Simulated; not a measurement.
# Ni16Si4Y3, a composed functional: a self-consistent calculation at fixed positions

Program: an electronic-structure code (development build), plane waves with its own PAW datasets. The cell is a crystal's, with a point defect. It was generated, and needn't be a real material.

## Input

Lengths are in Å, energies in eV and positions fractional. Keys for the starting density, mixing and convergence are left out.

```yaml
crystal:
  lattice:
    - [6.933975, 3.979221, -0.02771]
    - [-2.337745, 4.024983, -0.009875]
    - [2.284351, 3.976557, 7.157825]
  atoms:
    - { symbol: Ni, position: [0.176647, 0.500241, 0.989191] }
    - { symbol: Ni, position: [0.663265, 0.007461, 0.008919] }
    - { symbol: Ni, position: [0.309998, 0.013667, 0.994888] }
    - { symbol: Ni, position: [0.839542, 0.491034, 0.989729] }
    - { symbol: Si, position: [0.428731, 0.740404, 0.50778] }
    - { symbol: Si, position: [0.908218, 0.248335, 0.501908] }
    - { symbol: Si, position: [0.089908, 0.756032, 0.486218] }
    - { symbol: Si, position: [0.601867, 0.271025, 0.502482] }
    - { symbol: "Y", position: [0.994906, 0.004326, 0.009085] }
    - { symbol: "Y", position: [0.506636, 0.487119, 0.997362] }
    - { symbol: Ni, position: [0.116477, 0.598437, 0.285104] }
    - { symbol: Ni, position: [0.588236, 0.074196, 0.294088] }
    - { symbol: Ni, position: [0.10592, 0.090511, 0.292741] }
    - { symbol: Ni, position: [0.615695, 0.590959, 0.287141] }
    - { symbol: Ni, position: [0.367083, 0.861931, 0.281662] }
    - { symbol: Ni, position: [0.864364, 0.357395, 0.286255] }
    - { symbol: Ni, position: [0.139201, 0.650339, 0.708904] }
    - { symbol: Ni, position: [0.658576, 0.144722, 0.711625] }
    - { symbol: Ni, position: [0.381382, 0.42758, 0.704994] }
    - { symbol: Ni, position: [0.90342, 0.89541, 0.697263] }
    - { symbol: Ni, position: [0.402466, 0.886264, 0.716058] }
    - { symbol: Ni, position: [0.905526, 0.376435, 0.710288] }
    - { symbol: "Y", position: [0.273114, 0.267649, 0.480982] }
kpoints:
  mp_grid: { grid: [3, 4, 3], shift: [0.5, 0.5, 0.0] }
magnetization:
  spin_polarized: false
scf:
  occupations: { method: fermi_dirac }
  lower_state_search: "off"
hamiltonian:
  pseudopotentials: { kind: paw }
  xc: { exchange: r2scan, correlation: pbesol }
basis:
  ecutwfc: 500
```

## Result

- Free energy: -107754.8446 eV per cell, -4684.9932 eV per atom (its zero depends on the PAW datasets)
- Energy extrapolated to zero smearing: -107754.6878 eV per cell
- Valence electrons: 337
- k-points at the start of the run: 18
- Spin: not polarised

Electrons near each atom are the smooth valence density's integral over a sphere (radii in Å: Ni 1.38, Si 1.40, Y 1.40). The spheres may overlap, only waves up to 11 Å⁻¹ are summed, and the values aren't ionic charges.

| Atom | Electrons |
|---|---|
| Ni 1 | 18.08 |
| Ni 2 | 18.05 |
| Ni 3 | 18.02 |
| Ni 4 | 18.01 |
| Si 5 | 6.89 |
| Si 6 | 6.34 |
| Si 7 | 6.34 |
| Si 8 | 5.64 |
| Y 9 | 9.16 |
| Y 10 | 9.09 |
| Ni 11 | 18.77 |
| Ni 12 | 18.90 |
| Ni 13 | 18.83 |
| Ni 14 | 18.75 |
| Ni 15 | 18.92 |
| Ni 16 | 18.72 |
| Ni 17 | 18.87 |
| Ni 18 | 18.78 |
| Ni 19 | 19.05 |
| Ni 20 | 18.81 |
| Ni 21 | 18.67 |
| Ni 22 | 18.77 |
| Y 23 | 9.46 |

Long-wave Fourier components of the smooth valence density, as its integral over the cell times exp(-iG·r), in electrons:

| h k l | d, Å | Re | Im |
|---|---|---|---|
| 0 0 1 | 7.176 | 13.9 | -0.35 |
| 1 0 0 | 7.005 | 2.13 | -12.4 |
| 1 0 1 | 6.964 | 0.78 | 11.3 |
| 0 1 0 | 4.433 | -0.16 | -7.09 |
| 0 1 1 | 4.422 | -0.72 | -1.55 |
| 1 0 -1 | 4.118 | 0.89 | 0.44 |
| 1 0 2 | 4.093 | 4.58 | -7.50 |
| 1 -1 0 | 4.032 | -73.1 | 7.29 |
| 1 1 1 | 4.013 | -72.3 | 5.53 |
| 2 0 1 | 3.997 | -78.6 | -5.76 |
| 0 0 2 | 3.588 | -70.3 | 0.41 |
| 1 -1 1 | 3.515 | -13.2 | -5.11 |
| 1 -1 -1 | 3.515 | -0.30 | -0.85 |
| 1 1 0 | 3.514 | -2.80 | -1.37 |

This state isn't known to be the ground state.
